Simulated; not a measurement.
# Br2Re2Se4Mn2, PBE: a self-consistent calculation at fixed positions

Program: an electronic-structure code (development build), plane waves with its own PAW datasets. The cell is a known structure type with other elements put in, then strained and with its atoms displaced. It was generated, and needn't be a real material.

## Input

Lengths are in Å, energies in eV and positions fractional. Keys for the starting density, mixing and convergence are left out.

```yaml
crystal:
  lattice:
    - [-0.015181, 3.856796, -0.004699]
    - [6.389213, -1.953447, 0.012428]
    - [0.199336, 0.010921, -9.601325]
  atoms:
    - { symbol: Br, position: [0.391162, 0.745287, 0.921141] }
    - { symbol: Br, position: [0.606482, 0.252633, 0.090232] }
    - { symbol: Re, position: [0.225652, 0.586999, 0.306707] }
    - { symbol: Re, position: [0.726523, 0.40199, 0.680539] }
    - { symbol: Se, position: [0.023999, 0.102875, 0.731415] }
    - { symbol: Se, position: [0.91909, 0.840254, 0.247293] }
    - { symbol: Se, position: [0.349207, 0.699532, 0.519557] }
    - { symbol: Se, position: [0.705148, 0.297258, 0.450547] }
    - { symbol: Mn, position: [0.007234, 0.996719, 0.495818] }
    - { symbol: Mn, position: [0.937169, 0.970759, 0.983186] }
kpoints:
  mp_grid: { grid: [5, 3, 2], shift: [0.0, 0.0, 0.5] }
magnetization:
  spin_polarized: false
scf:
  occupations: { method: fermi_dirac }
  lower_state_search: "off"
hamiltonian:
  pseudopotentials: { kind: paw }
  xc: pbe
basis:
  ecutwfc: 420
```

## Result

- Free energy: -56969.6933 eV per cell, -5696.9693 eV per atom (its zero depends on the PAW datasets)
- Energy extrapolated to zero smearing: -56969.3638 eV per cell
- Valence electrons: 138
- k-points at the start of the run: 15
- Spin: not polarised

Electrons near each atom are the smooth valence density's integral over a sphere (radii in Å: Br 1.40, Re 1.40, Se 1.40, Mn 1.40). The spheres may overlap, only waves up to 11 Å⁻¹ are summed, and the values aren't ionic charges.

| Atom | Electrons |
|---|---|
| Br 1 | 6.11 |
| Br 2 | 5.99 |
| Re 3 | 13.68 |
| Re 4 | 13.34 |
| Se 5 | 15.03 |
| Se 6 | 15.09 |
| Se 7 | 15.27 |
| Se 8 | 15.15 |
| Mn 9 | 14.27 |
| Mn 10 | 14.27 |

Long-wave Fourier components of the smooth valence density, as its integral over the cell times exp(-iG·r), in electrons:

| h k l | d, Å | Re | Im |
|---|---|---|---|
| 0 0 1 | 9.602 | -31.1 | -2.61 |
| 0 1 0 | 6.380 | 15.8 | 5.38 |
| 0 1 1 | 5.362 | 35.4 | 9.76 |
| 0 1 -1 | 5.268 | -6.78 | -2.25 |
| 0 0 2 | 4.801 | 11.3 | 2.64 |
| 0 1 2 | 3.872 | 4.38 | 1.18 |
| 0 1 -2 | 3.801 | 18.7 | 1.20 |
| 1 -1 0 | 3.700 | 11.3 | 3.60 |
| 1 0 0 | 3.684 | 28.4 | 9.83 |
| 1 -1 -1 | 3.456 | 18.4 | -4.81 |
| 1 -1 1 | 3.449 | 11.9 | 5.08 |
| 1 0 1 | 3.448 | -0.03 | 2.88 |
| 1 0 -1 | 3.430 | 6.08 | 3.17 |
| 0 0 3 | 3.200 | 1.71 | 0.21 |

This state isn't known to be the ground state.
